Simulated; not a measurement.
# Pd5I2Al, LDA: a self-consistent calculation at fixed positions

Program: an electronic-structure code (development build), plane waves with its own PAW datasets. The cell is strained, with displaced atoms. It was generated, and needn't be a real material.

## Input

Lengths are in Å, energies in eV and positions fractional. Keys for the starting density, mixing and convergence are left out.

```yaml
crystal:
  lattice:
    - [0.128269, 4.075535, 0.120225]
    - [4.116075, 0.128269, 0.024811]
    - [2.06229, 1.811738, -9.790516]
  atoms:
    - { symbol: Pd, position: [0.031828, 0.987318, 0.008432] }
    - { symbol: I, position: [0.213735, 0.109168, 0.638042] }
    - { symbol: I, position: [0.818898, 0.791073, 0.343962] }
    - { symbol: Pd, position: [0.644951, 0.05645, 0.821009] }
    - { symbol: Pd, position: [0.999499, 0.645984, 0.824998] }
    - { symbol: Pd, position: [0.419696, 0.875401, 0.136181] }
    - { symbol: Pd, position: [0.912391, 0.341441, 0.176716] }
    - { symbol: Al, position: [0.501965, 0.498926, 0.018956] }
kpoints:
  mp_grid: { grid: [5, 5, 2], shift: [0.5, 0.0, 0.5] }
magnetization:
  spin_polarized: false
scf:
  occupations: { method: gaussian, width: 0.2225 }
  lower_state_search: "off"
hamiltonian:
  pseudopotentials: { kind: paw }
  xc: lda
basis:
  ecutwfc: 420
```

## Result

- Free energy: -49446.1527 eV per cell, -6180.7691 eV per atom (its zero depends on the PAW datasets)
- Energy extrapolated to zero smearing: -49446.0880 eV per cell
- Valence electrons: 127
- k-points at the start of the run: 25
- Spin: not polarised

Electrons near each atom are the smooth valence density's integral over a sphere (radii in Å: Pd 1.40, I 1.40, Al 1.40). The spheres may overlap, only waves up to 11 Å⁻¹ are summed, and the values aren't ionic charges.

| Atom | Electrons |
|---|---|
| Pd 1 | 17.86 |
| I 2 | 15.14 |
| I 3 | 15.12 |
| Pd 4 | 17.67 |
| Pd 5 | 17.73 |
| Pd 6 | 17.90 |
| Pd 7 | 17.56 |
| Al 8 | 2.70 |

Long-wave Fourier components of the smooth valence density, as its integral over the cell times exp(-iG·r), in electrons:

| h k l | d, Å | Re | Im |
|---|---|---|---|
| 0 0 1 | 9.850 | 34.6 | 0.16 |
| 0 0 2 | 4.925 | -20.4 | -5.86 |
| 0 1 0 | 4.031 | 32.4 | 9.67 |
| 1 0 0 | 4.027 | 25.5 | 8.04 |
| 0 1 1 | 4.016 | 17.1 | 11.4 |
| 1 0 1 | 3.935 | 17.3 | 2.94 |
| 1 0 -1 | 3.550 | -1.52 | 1.77 |
| 0 1 -1 | 3.498 | 2.69 | -3.57 |
| 0 1 2 | 3.469 | -12.0 | -7.30 |
| 1 0 2 | 3.369 | -26.8 | -6.69 |
| 0 0 3 | 3.283 | -14.1 | -8.09 |
| 1 1 1 | 2.984 | -12.6 | -7.10 |
| 1 0 -2 | 2.915 | 27.6 | -19.1 |
| 1 1 0 | 2.896 | -13.9 | -6.38 |

This state isn't known to be the ground state.
